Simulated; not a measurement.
# Br2Cd, PBE: a self-consistent calculation at fixed positions

Program: an electronic-structure code (development build), plane waves with its own PAW datasets. The cell is a known structure type with other elements put in, at an estimated volume. It was generated, and needn't be a real material.

## Input

Lengths are in Å, energies in eV and positions fractional. Keys for the starting density, mixing and convergence are left out.

```yaml
crystal:
  lattice:
    - [4.009292, 0.0, 0.0]
    - [-2.004646, 3.472151, 0.0]
    - [0.0, 0.0, 6.526525]
  atoms:
    - { symbol: Br, position: [0.3333, 0.6667, 0.23] }
    - { symbol: Br, position: [0.6667, 0.3333, 0.77] }
    - { symbol: Cd, position: [0.0, 0.0, 0.0] }
kpoints:
  mp_grid: { grid: [5, 5, 3], shift: [0.0, 0.0, 0.0] }
magnetization:
  spin_polarized: false
scf:
  occupations: { method: fermi_dirac }
  lower_state_search: "off"
hamiltonian:
  pseudopotentials: { kind: paw }
  xc: pbe
basis:
  ecutwfc: 420
```

## Result

- Free energy: -13823.4118 eV per cell, -4607.8039 eV per atom (its zero depends on the PAW datasets)
- Energy extrapolated to zero smearing: -13823.4118 eV per cell
- Valence electrons: 34
- k-points at the start of the run: 24
- Spin: not polarised

Electrons near each atom are the smooth valence density's integral over a sphere (radii in Å: Br 1.40, Cd 1.40). The spheres may overlap, only waves up to 11 Å⁻¹ are summed, and the values aren't ionic charges.

| Atom | Electrons |
|---|---|
| Br 1 | 6.09 |
| Br 2 | 6.09 |
| Cd 3 | 18.62 |

Long-wave Fourier components of the smooth valence density, as the integral over the cell of the density times exp(-iG·r), in electrons:

| h k l | d, Å | Re | Im |
|---|---|---|---|
| 0 0 1 | 6.527 | 19.5 | 0.00 |
| 0 1 0 | 3.472 | 11.0 | 0.00 |
| 1 0 0 | 3.472 | 11.0 | 0.00 |
| 1 -1 0 | 3.472 | 11.0 | 0.00 |
| 0 0 2 | 3.263 | 7.84 | 0.00 |
| 1 0 1 | 3.065 | 8.11 | 0.00 |
| 1 0 -1 | 3.065 | 18.3 | 0.00 |
| 0 1 1 | 3.065 | 18.3 | 0.00 |
| 0 1 -1 | 3.065 | 8.11 | 0.00 |
| 1 -1 1 | 3.065 | 18.3 | 0.00 |
| 1 -1 -1 | 3.065 | 8.11 | 0.00 |
| 0 1 2 | 2.378 | 13.5 | 0.00 |
| 0 1 -2 | 2.378 | 12.0 | 0.00 |
| 1 0 2 | 2.378 | 12.0 | 0.00 |

This state isn't known to be the ground state.
